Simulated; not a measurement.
# Tb2Ge3Co4, PBE: a self-consistent calculation at fixed positions

Program: an electronic-structure code (development build), plane waves with its own PAW datasets. The cell is a crystal's, with a point defect. It was generated, and needn't be a real material.

## Input

Lengths are in Å, energies in eV and positions fractional. Keys for the starting density, mixing and convergence are left out.

```yaml
crystal:
  lattice:
    - [-1.922268, 1.902754, 4.837036]
    - [4.000879, 0.163951, -0.002996]
    - [0.327903, 8.228011, -0.113857]
  atoms:
    - { symbol: Tb, position: [0.021995, 0.045563, 0.982151] }
    - { symbol: Tb, position: [0.998735, 0.953133, 0.490627] }
    - { symbol: Ge, position: [0.752772, 0.390025, 0.342444] }
    - { symbol: Ge, position: [0.762968, 0.3881, 0.824044] }
    - { symbol: Ge, position: [0.273796, 0.646665, 0.194526] }
    - { symbol: Co, position: [0.559394, 0.288212, 0.607692] }
    - { symbol: Co, position: [0.543038, 0.261594, 0.063915] }
    - { symbol: Co, position: [0.502606, 0.778558, 0.910378] }
    - { symbol: Co, position: [0.508992, 0.735714, 0.392154] }
kpoints:
  mp_grid: { grid: [4, 5, 3], shift: [0.0, 0.0, 0.0] }
magnetization:
  spin_polarized: false
scf:
  occupations: { method: fermi_dirac }
  lower_state_search: "off"
hamiltonian:
  pseudopotentials: { kind: paw }
  xc: pbe
basis:
  ecutwfc: 420
```

## Result

- Free energy: -53266.2867 eV per cell, -5918.4763 eV per atom (its zero depends on the PAW datasets)
- Energy extrapolated to zero smearing: -53265.3550 eV per cell
- Valence electrons: 148
- k-points at the start of the run: 31
- Spin: not polarised

Electrons near each atom are the smooth valence density's integral over a sphere (radii in Å: Tb 1.40, Ge 1.40, Co 1.39). The spheres may overlap, only waves up to 11 Å⁻¹ are summed, and the values aren't ionic charges.

| Atom | Electrons |
|---|---|
| Tb 1 | 16.88 |
| Tb 2 | 16.92 |
| Ge 3 | 13.63 |
| Ge 4 | 14.02 |
| Ge 5 | 13.41 |
| Co 6 | 16.86 |
| Co 7 | 17.42 |
| Co 8 | 16.97 |
| Co 9 | 16.76 |

Long-wave Fourier components of the smooth valence density, as its integral over the cell times exp(-iG·r), in electrons:

| h k l | d, Å | Re | Im |
|---|---|---|---|
| 0 0 1 | 7.639 | 6.41 | -8.30 |
| 1 0 1 | 5.018 | -17.1 | -7.12 |
| 1 0 0 | 4.862 | -28.8 | 20.7 |
| 0 0 2 | 3.819 | 29.5 | 19.0 |
| 1 0 2 | 3.742 | -12.5 | 2.44 |
| 0 1 0 | 3.693 | -0.54 | -4.91 |
| 1 -1 0 | 3.692 | -0.93 | -9.77 |
| 0 1 1 | 3.635 | 16.9 | 1.17 |
| 1 0 -1 | 3.555 | 7.99 | -8.72 |
| 1 -1 1 | 3.419 | 4.77 | 12.1 |
| 1 -1 -1 | 3.237 | -16.7 | 4.01 |
| 0 1 -1 | 3.082 | -9.23 | -11.0 |
| 0 1 2 | 2.984 | 4.70 | -3.72 |
| 1 -1 2 | 2.752 | 3.01 | -2.84 |

This state isn't known to be the ground state.
